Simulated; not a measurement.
# Ir4Cm2, PBE: a self-consistent calculation at fixed positions

Program: an electronic-structure code (development build), plane waves with its own PAW datasets. The cell is strained, with displaced atoms. It was generated, and needn't be a real material.

## Input

Lengths are in Å, energies in eV and positions fractional. Keys for the starting density, mixing and convergence are left out.

```yaml
crystal:
  lattice:
    - [-0.033385, 3.786604, 3.835593]
    - [3.800633, 7.9e-05, 3.80213]
    - [3.798442, 3.750949, 0.00227]
  atoms:
    - { symbol: Ir, position: [0.619053, 0.619017, 0.633077], spin: 1.0 }
    - { symbol: Ir, position: [0.104509, 0.628074, 0.636819], spin: -1.0 }
    - { symbol: Ir, position: [0.630941, 0.614813, 0.130307], spin: 1.0 }
    - { symbol: Ir, position: [0.627698, 0.110049, 0.628605], spin: -1.0 }
    - { symbol: Cm, position: [0.027675, 0.018625, 0.972867], spin: 7.0 }
    - { symbol: Cm, position: [0.237364, 0.267884, 0.235264], spin: -7.0 }
kpoints:
  mp_grid: { grid: [4, 4, 4], shift: [0.0, 0.0, 0.0] }
magnetization:
  spin_polarized: true
scf:
  occupations: { method: cold, width: 0.0117 }
hamiltonian:
  pseudopotentials: { kind: paw }
  xc: pbe
basis:
  ecutwfc: 420
```

## Result

- Free energy: -80133.6514 eV per cell, -13355.6086 eV per atom (its zero depends on the PAW datasets)
- Energy extrapolated to zero smearing: -80133.6514 eV per cell
- Valence electrons: 104
- k-points at the start of the run: 36
- Spin: collinear
- Total spin moment of the cell: about 0.0 μB

Electrons near each atom are the smooth valence density's integral over a sphere (radii in Å: Ir 1.40, Cm 1.40). The spheres may overlap, only waves up to 11 Å⁻¹ are summed, and the values aren't ionic charges. The spin moments are the program's own, from other spheres that don't overlap.

| Atom | Electrons | Spin moment, μB |
|---|---|---|
| Ir 1 | 16.12 | 0.01 |
| Ir 2 | 16.14 | 0.00 |
| Ir 3 | 16.12 | 0.01 |
| Ir 4 | 16.13 | -0.02 |
| Cm 5 | 15.51 | 6.56 |
| Cm 6 | 15.49 | -6.58 |

Long-wave Fourier components of the smooth valence density, as its integral over the cell times exp(-iG·r), in electrons:

| h k l | d, Å | Re | Im |
|---|---|---|---|
| 1 0 0 | 4.428 | -3.45 | 4.75 |
| 1 1 1 | 4.377 | -5.84 | -7.65 |
| 0 1 0 | 4.377 | -7.01 | 4.21 |
| 0 0 1 | 4.373 | -3.42 | 8.83 |
| 1 1 0 | 3.817 | -1.52 | -3.08 |
| 0 1 1 | 3.816 | -2.54 | 0.88 |
| 1 0 1 | 3.768 | -0.26 | -2.09 |
| 1 0 -1 | 2.710 | 16.6 | -3.94 |
| 2 1 1 | 2.695 | 16.5 | -3.36 |
| 1 -1 0 | 2.694 | 16.7 | -0.09 |
| 1 2 1 | 2.688 | 16.6 | -3.66 |
| 0 1 -1 | 2.669 | 16.1 | -4.73 |
| 1 1 2 | 2.669 | 16.5 | 2.22 |
| 2 1 0 | 2.312 | 14.5 | 15.3 |

This state isn't known to be the ground state. An open f shell has many self-consistent states, and a run often ends in a higher one.
